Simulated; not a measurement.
# S8Au2P2, PBEsol: a self-consistent calculation at fixed positions

Program: an electronic-structure code (development build), plane waves with its own PAW datasets. The cell is a slab in vacuum. It was generated, and needn't be a real material.

## Input

Lengths are in Å, energies in eV and positions fractional. Keys for the starting density, mixing and convergence are left out.

```yaml
crystal:
  lattice:
    - [9.475488, 0.0, 0.0]
    - [1.018874, -5.647784, 0.0]
    - [0.0, 0.0, 22.44784324]
  atoms:
    - { symbol: S, position: [0.016086, 0.443553, 0.62134447] }
    - { symbol: S, position: [0.673143, 0.599148, 0.55183737] }
    - { symbol: S, position: [0.307548, 0.05587, 0.37865553] }
    - { symbol: S, position: [0.961811, 0.968699, 0.52139276] }
    - { symbol: S, position: [0.569428, 0.248758, 0.50146637] }
    - { symbol: S, position: [0.719908, 0.841827, 0.40508046] }
    - { symbol: Au, position: [0.140543, 0.997918, 0.46725363] }
    - { symbol: Au, position: [0.629065, 0.508732, 0.45464337] }
    - { symbol: S, position: [0.291224, 0.755314, 0.51268531] }
    - { symbol: S, position: [0.991364, 0.305451, 0.38837814] }
    - { symbol: P, position: [0.079357, 0.803251, 0.5643877] }
    - { symbol: P, position: [0.607796, 0.300651, 0.59109683] }
kpoints:
  mp_grid: { grid: [2, 3, 1], shift: [0.5, 0.5, 0.0] }
magnetization:
  spin_polarized: false
scf:
  occupations: { method: fermi_dirac }
  lower_state_search: "off"
hamiltonian:
  pseudopotentials: { kind: paw }
  xc: pbesol
efield:
  axis: 3
  dipole_correction: true
basis:
  ecutwfc: 420
```

## Result

- Free energy: -34558.6326 eV per cell, -2879.8861 eV per atom (its zero depends on the PAW datasets)
- Energy extrapolated to zero smearing: -34558.4691 eV per cell
- Valence electrons: 96
- k-points at the start of the run: 3
- Spin: not polarised

Electrons near each atom are the smooth valence density's integral over a sphere (radii in Å: S 1.32, Au 1.40, P 1.39). The spheres may overlap, only waves up to 11 Å⁻¹ are summed, and the values aren't ionic charges.

| Atom | Electrons |
|---|---|
| S 1 | 4.90 |
| S 2 | 5.34 |
| S 3 | 4.83 |
| S 4 | 6.21 |
| S 5 | 5.91 |
| S 6 | 4.94 |
| Au 7 | 18.31 |
| Au 8 | 18.20 |
| S 9 | 5.53 |
| S 10 | 4.80 |
| P 11 | 5.41 |
| P 12 | 4.56 |

Long-wave Fourier components of the smooth valence density, as the integral over the cell of the density times exp(-iG·r), in electrons:

| h k l | d, Å | Re | Im |
|---|---|---|---|
| 0 0 1 | 22.448 | -86.2 | -8.54 |
| 0 0 2 | 11.224 | 61.6 | 14.6 |
| 1 0 0 | 9.325 | 4.04 | 2.86 |
| 1 0 1 | 8.611 | -3.43 | 0.08 |
| 1 0 -1 | 8.611 | -1.36 | -5.39 |
| 0 0 3 | 7.483 | -33.6 | -17.0 |
| 1 0 2 | 7.173 | -0.20 | -2.41 |
| 1 0 -2 | 7.173 | -2.37 | 5.87 |
| 1 0 3 | 5.836 | 4.21 | 4.32 |
| 1 0 -3 | 5.836 | 4.33 | -3.45 |
| 0 1 0 | 5.648 | 1.85 | 1.10 |
| 0 0 4 | 5.612 | 12.4 | 16.6 |
| 0 1 1 | 5.477 | -3.39 | -8.39 |
| 0 1 -1 | 5.477 | -1.28 | 3.69 |

This state isn't known to be the ground state.
